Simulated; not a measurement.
# Br3Al, a composed functional: a self-consistent calculation at fixed positions

Program: an electronic-structure code (development build), plane waves with its own PAW datasets. The cell is a known structure type with other elements put in, then strained and with its atoms displaced. It was generated, and needn't be a real material.

## Input

Lengths are in Å, energies in eV and positions fractional. Keys for the starting density, mixing and convergence are left out.

```yaml
crystal:
  lattice:
    - [3.704428, 0.031818, -0.033729]
    - [-1.824659, 3.129902, 0.089148]
    - [-0.082599, 0.204401, 9.182699]
  atoms:
    - { symbol: Br, position: [0.920132, 0.963066, 0.99785] }
    - { symbol: Br, position: [0.30224, 0.606656, 0.341188] }
    - { symbol: Br, position: [0.60363, 0.298834, 0.663929] }
    - { symbol: Al, position: [0.008653, 0.000812, 0.490793] }
kpoints:
  mp_grid: { grid: [6, 6, 2], shift: [0.5, 0.0, 0.0] }
magnetization:
  spin_polarized: false
scf:
  occupations: { method: fermi_dirac, width: 0.0117 }
  lower_state_search: "off"
hamiltonian:
  pseudopotentials: { kind: paw }
  xc: { exchange: r2scan, correlation: pbe }
basis:
  ecutwfc: 500
```

## Result

- Free energy: -8919.2858 eV per cell, -2229.8215 eV per atom (its zero depends on the PAW datasets)
- Energy extrapolated to zero smearing: -8919.2851 eV per cell
- Valence electrons: 24
- k-points at the start of the run: 36
- Spin: not polarised

Electrons near each atom are the smooth valence density's integral over a sphere (radii in Å: Br 1.40, Al 1.40). The spheres may overlap, only waves up to 11 Å⁻¹ are summed, and the values aren't ionic charges.

| Atom | Electrons |
|---|---|
| Br 1 | 5.93 |
| Br 2 | 6.21 |
| Br 3 | 6.11 |
| Al 4 | 2.07 |

Long-wave Fourier components of the smooth valence density, as the integral over the cell of the density times exp(-iG·r), in electrons:

| h k l | d, Å | Re | Im |
|---|---|---|---|
| 0 0 1 | 9.174 | -2.48 | 0.09 |
| 0 0 2 | 4.587 | 2.22 | 0.35 |
| 1 0 0 | 3.216 | -0.19 | 0.43 |
| 1 -1 0 | 3.166 | 1.48 | 0.83 |
| 0 1 0 | 3.143 | 0.15 | -0.32 |
| 0 0 3 | 3.058 | 8.15 | -0.24 |
| 1 0 1 | 3.042 | 0.07 | 0.82 |
| 1 -1 -1 | 3.030 | -1.16 | 0.72 |
| 1 0 -1 | 3.029 | 7.63 | 3.21 |
| 0 1 1 | 3.016 | 7.88 | 2.31 |
| 1 -1 1 | 2.958 | 7.64 | 0.68 |
| 0 1 -1 | 2.933 | 0.36 | -0.04 |
| 1 -1 -2 | 2.654 | 6.68 | 0.60 |
| 0 1 2 | 2.650 | 0.10 | -0.06 |

This state isn't known to be the ground state.
